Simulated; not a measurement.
# W2O4, PBE: a self-consistent calculation at fixed positions

Program: an electronic-structure code (development build), plane waves with its own PAW datasets. The cell is a known structure type with other elements put in, at an estimated volume. It was generated, and needn't be a real material.

## Input

Lengths are in Å, energies in eV and positions fractional. Keys for the starting density, mixing and convergence are left out.

```yaml
crystal:
  lattice:
    - [4.69982763, 0.0, 0.0]
    - [0.0, 4.69982763, 0.0]
    - [0.0, 0.0, 3.08943957]
  atoms:
    - { symbol: W, position: [0.0, 0.0, 0.0], spin: 2.0 }
    - { symbol: W, position: [0.5, 0.5, 0.5], spin: 2.0 }
    - { symbol: O, position: [0.304, 0.304, 0.0] }
    - { symbol: O, position: [0.696, 0.696, 0.0] }
    - { symbol: O, position: [0.804, 0.196, 0.5] }
    - { symbol: O, position: [0.196, 0.804, 0.5] }
kpoints:
  mp_grid: { grid: [4, 4, 6], shift: [0.0, 0.0, 0.5] }
magnetization:
  spin_polarized: true
scf:
  occupations: { method: fermi_dirac, width: 0.0175 }
hamiltonian:
  pseudopotentials: { kind: paw }
  xc: pbe
basis:
  ecutwfc: 420
```

## Result

- Free energy: -23039.2812 eV per cell, -3839.8802 eV per atom (its zero depends on the PAW datasets)
- Energy extrapolated to zero smearing: -23039.2792 eV per cell
- Valence electrons: 52
- k-points at the start of the run: 18
- Spin: collinear, with every site's spin moment under 0.01 μB

Electrons near each atom are the smooth valence density's integral over a sphere (radii in Å: W 1.40, O 0.95). The spheres may overlap, only waves up to 11 Å⁻¹ are summed, and the values aren't ionic charges.

| Atom | Electrons |
|---|---|
| W 1 | 12.93 |
| W 2 | 12.93 |
| O 3 | 5.81 |
| O 4 | 5.81 |
| O 5 | 5.81 |
| O 6 | 5.81 |

Long-wave Fourier components of the smooth valence density, as its integral over the cell times exp(-iG·r), in electrons:

| h k l | d, Å | Re | Im |
|---|---|---|---|
| 1 1 0 | 3.323 | 18.0 | 0.00 |
| 1 -1 0 | 3.323 | 18.0 | 0.00 |
| 0 1 1 | 2.582 | 6.82 | 0.00 |
| 0 1 -1 | 2.582 | 6.82 | 0.00 |
| 1 0 1 | 2.582 | 6.82 | 0.00 |
| 1 0 -1 | 2.582 | 6.82 | 0.00 |
| 0 2 0 | 2.350 | -0.83 | 0.00 |
| 2 0 0 | 2.350 | -0.83 | 0.00 |
| 1 1 1 | 2.263 | -12.5 | 0.00 |
| 1 1 -1 | 2.263 | -12.5 | 0.00 |
| 1 -1 1 | 2.263 | 12.5 | 0.00 |
| 1 -1 -1 | 2.263 | 12.5 | 0.00 |
| 1 2 0 | 2.102 | 7.70 | 0.00 |
| 1 -2 0 | 2.102 | -7.70 | 0.00 |

This state isn't known to be the ground state.
